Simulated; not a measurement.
# N2CBS2SeH3, HSE06: a self-consistent calculation at fixed positions

Program: an electronic-structure code (development build), plane waves with its own PAW datasets. The system is an isolated atom, molecule or cluster in a periodic box.

## Input

Lengths are in Å, energies in eV and positions fractional. Keys for the starting density, mixing and convergence are left out.

```yaml
crystal:
  lattice:
    - [13.557714, 0.0, 0.0]
    - [0.0, 14.863763, 0.0]
    - [0.0, 0.0, 13.944285]
  atoms:
    - { symbol: "N", position: [0.534382875, 0.485493137, 0.550633405] }
    - { symbol: "N", position: [0.570411095, 0.566366526, 0.529277475] }
    - { symbol: C, position: [0.566439585, 0.405242473, 0.508639589] }
    - { symbol: B, position: [0.508248555, 0.60306515, 0.439842123] }
    - { symbol: S, position: [0.387255829, 0.63583015, 0.461091232] }
    - { symbol: S, position: [0.380604957, 0.645356512, 0.603729031] }
    - { symbol: Se, position: [0.545164247, 0.652838038, 0.629946387] }
    - { symbol: H, position: [0.533744216, 0.347161962, 0.537541886] }
    - { symbol: H, position: [0.619395043, 0.417461996, 0.468673394] }
    - { symbol: H, position: [0.55583184, 0.602842594, 0.370053613] }
kpoints:
  mp_grid: { grid: [1, 1, 1], shift: [0, 0, 0] }
magnetization:
  spin_polarized: false
scf:
  occupations: { method: fermi_dirac }
hamiltonian:
  pseudopotentials: { kind: paw }
  xc: hse06
basis:
  ecutwfc: 420
```

## Result

- Free energy: -8493.9284 eV per cell, -849.3928 eV per atom (its zero depends on the PAW datasets)
- Valence electrons: 48
- k-points at the start of the run: 1
- Spin: not polarised

Electrons near each atom are the smooth valence density's integral over a sphere (radii in Å: N 1.02, C 1.06, B 1.15, S 1.32, Se 1.40, H 0.66). The spheres may overlap, only waves up to 11 Å⁻¹ are summed, and the values aren't ionic charges.

| Atom | Electrons |
|---|---|
| N 1 | 5.41 |
| N 2 | 5.37 |
| C 3 | 4.66 |
| B 4 | 3.44 |
| S 5 | 5.72 |
| S 6 | 5.48 |
| Se 7 | 15.10 |
| H 8 | 0.91 |
| H 9 | 1.11 |
| H 10 | 0.80 |

Long-wave Fourier components of the smooth valence density, as its integral over the cell times exp(-iG·r), in electrons:

| h k l | d, Å | Re | Im |
|---|---|---|---|
| 0 1 0 | 14.864 | -33.5 | 22.2 |
| 0 0 1 | 13.944 | -39.5 | 14.5 |
| 1 0 0 | 13.558 | -41.8 | 2.72 |
| 0 1 1 | 10.170 | 18.5 | -25.1 |
| 0 1 -1 | 10.170 | 38.0 | -7.60 |
| 1 1 0 | 10.017 | 31.8 | -21.9 |
| 1 -1 0 | 10.017 | 26.8 | 16.0 |
| 1 0 1 | 9.720 | 32.2 | -15.2 |
| 1 0 -1 | 9.720 | 36.4 | 10.9 |
| 1 1 1 | 8.135 | -17.4 | 23.0 |
| 1 1 -1 | 8.135 | -37.5 | 9.73 |
| 1 -1 1 | 8.135 | -29.2 | -1.95 |
| 1 -1 -1 | 8.135 | -14.5 | -20.4 |
| 0 2 0 | 7.432 | 3.25 | -25.0 |

This state isn't known to be the ground state.
